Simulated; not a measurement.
# CrF6KNa, PBE: a self-consistent calculation at fixed positions

Program: an electronic-structure code (development build), plane waves with its own PAW datasets. The cell is a crystal's, with a point defect. It was generated, and needn't be a real material.

## Input

Lengths are in Å, energies in eV and positions fractional. Keys for the starting density, mixing and convergence are left out.

```yaml
crystal:
  lattice:
    - [0.031985, 4.140474, 4.135653]
    - [4.048173, 0.014565, 4.153073]
    - [4.124896, 4.234618, -0.062159]
  atoms:
    - { symbol: Cr, position: [0.009927, 0.991715, 0.003112] }
    - { symbol: F, position: [0.749056, 0.240631, 0.240204] }
    - { symbol: F, position: [0.231847, 0.772917, 0.220719] }
    - { symbol: F, position: [0.226534, 0.77114, 0.772986] }
    - { symbol: F, position: [0.777955, 0.225263, 0.783406] }
    - { symbol: F, position: [0.224209, 0.230616, 0.771515] }
    - { symbol: F, position: [0.767718, 0.778836, 0.231318] }
    - { symbol: K, position: [0.750621, 0.734364, 0.746882] }
    - { symbol: Na, position: [0.495372, 0.492624, 0.518471] }
kpoints:
  mp_grid: { grid: [4, 4, 4], shift: [0.5, 0.5, 0.5] }
magnetization:
  spin_polarized: false
scf:
  occupations: { method: fermi_dirac }
  lower_state_search: "off"
hamiltonian:
  pseudopotentials: { kind: paw }
  xc: pbe
total_charge: -1
basis:
  ecutwfc: 420
```

## Result

- Free energy: -11255.1551 eV per cell, -1250.5728 eV per atom (its zero depends on the PAW datasets)
- Energy extrapolated to zero smearing: -11254.9516 eV per cell
- Valence electrons: 75
- k-points at the start of the run: 32
- Spin: not polarised

Electrons near each atom are the smooth valence density's integral over a sphere (radii in Å: Cr 1.40, F 0.96, K 1.40, Na 1.40). The spheres may overlap, only waves up to 11 Å⁻¹ are summed, and the values aren't ionic charges.

| Atom | Electrons |
|---|---|
| Cr 1 | 14.74 |
| F 2 | 6.73 |
| F 3 | 6.75 |
| F 4 | 6.76 |
| F 5 | 6.75 |
| F 6 | 6.74 |
| F 7 | 6.73 |
| K 8 | 7.83 |
| Na 9 | 8.53 |

Long-wave Fourier components of the smooth valence density, as its integral over the cell times exp(-iG·r), in electrons:

| h k l | d, Å | Re | Im |
|---|---|---|---|
| 0 0 1 | 4.871 | 9.24 | 7.35 |
| 1 1 1 | 4.776 | 10.8 | -6.89 |
| 0 1 0 | 4.751 | 8.20 | 6.80 |
| 1 0 0 | 4.727 | 8.27 | 5.91 |
| 1 0 1 | 4.179 | 25.2 | -0.46 |
| 1 1 0 | 4.175 | 25.0 | 0.08 |
| 0 1 1 | 4.069 | 24.6 | -0.51 |
| 0 1 -1 | 2.982 | 10.8 | 2.22 |
| 1 1 2 | 2.954 | 10.8 | -0.09 |
| 1 0 -1 | 2.929 | 10.2 | -1.39 |
| 2 1 1 | 2.926 | 10.7 | 1.02 |
| 1 2 1 | 2.899 | 10.3 | 1.78 |
| 1 -1 0 | 2.878 | 10.2 | -1.89 |
| 1 0 2 | 2.548 | -0.30 | -3.58 |

This state isn't known to be the ground state.
